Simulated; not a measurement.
# RbAsO4, revPBE: a self-consistent calculation at fixed positions

Program: an electronic-structure code (development build), plane waves with its own PAW datasets. The cell is a known structure type with other elements put in, at an estimated volume. It was generated, and needn't be a real material.

## Input

Lengths are in Å, energies in eV and positions fractional. Keys for the starting density, mixing and convergence are left out.

```yaml
crystal:
  lattice:
    - [0.0, 3.925391, 3.925391]
    - [3.925391, 0.0, 3.925391]
    - [3.925391, 3.925391, 0.0]
  atoms:
    - { symbol: Rb, position: [0.5, 0.5, 0.5] }
    - { symbol: As, position: [0.0, 0.0, 0.0] }
    - { symbol: O, position: [0.127, 0.127, 0.127] }
    - { symbol: O, position: [0.619, 0.127, 0.127] }
    - { symbol: O, position: [0.127, 0.127, 0.619] }
    - { symbol: O, position: [0.127, 0.619, 0.127] }
kpoints:
  mp_grid: { grid: [4, 4, 4], shift: [0.0, 0.0, 0.0] }
magnetization:
  spin_polarized: false
scf:
  occupations: { method: fermi_dirac }
  lower_state_search: "off"
hamiltonian:
  pseudopotentials: { kind: paw }
  xc: revpbe
total_charge: -2
basis:
  ecutwfc: 420
```

## Result

- Free energy: -10397.3895 eV per cell, -1732.8982 eV per atom (its zero depends on the PAW datasets)
- Energy extrapolated to zero smearing: -10397.3895 eV per cell
- Valence electrons: 50
- k-points at the start of the run: 8
- Spin: not polarised

Electrons near each atom are the smooth valence density's integral over a sphere (radii in Å: Rb 1.40, As 1.40, O 0.95). The spheres may overlap, only waves up to 11 Å⁻¹ are summed, and the values aren't ionic charges.

| Atom | Electrons |
|---|---|
| Rb 1 | 7.51 |
| As 2 | 16.61 |
| O 3 | 5.74 |
| O 4 | 5.74 |
| O 5 | 5.74 |
| O 6 | 5.74 |

Long-wave Fourier components of the smooth valence density, as its integral over the cell times exp(-iG·r), in electrons:

| h k l | d, Å | Re | Im |
|---|---|---|---|
| 0 0 1 | 4.533 | 13.4 | -8.17 |
| 0 1 0 | 4.533 | 13.4 | -8.17 |
| 1 0 0 | 4.533 | 13.4 | -8.17 |
| 1 1 1 | 4.533 | 13.4 | 8.17 |
| 0 1 1 | 3.925 | 16.4 | 0.00 |
| 1 0 1 | 3.925 | 16.4 | 0.00 |
| 1 1 0 | 3.925 | 16.4 | 0.00 |
| 0 1 -1 | 2.776 | 12.9 | 0.00 |
| 1 0 -1 | 2.776 | 12.9 | 0.00 |
| 1 1 2 | 2.776 | 12.9 | 0.00 |
| 1 2 1 | 2.776 | 12.9 | 0.00 |
| 1 -1 0 | 2.776 | 12.9 | 0.00 |
| 2 1 1 | 2.776 | 12.9 | 0.00 |
| 0 1 2 | 2.367 | 0.13 | -5.27 |

This state isn't known to be the ground state.
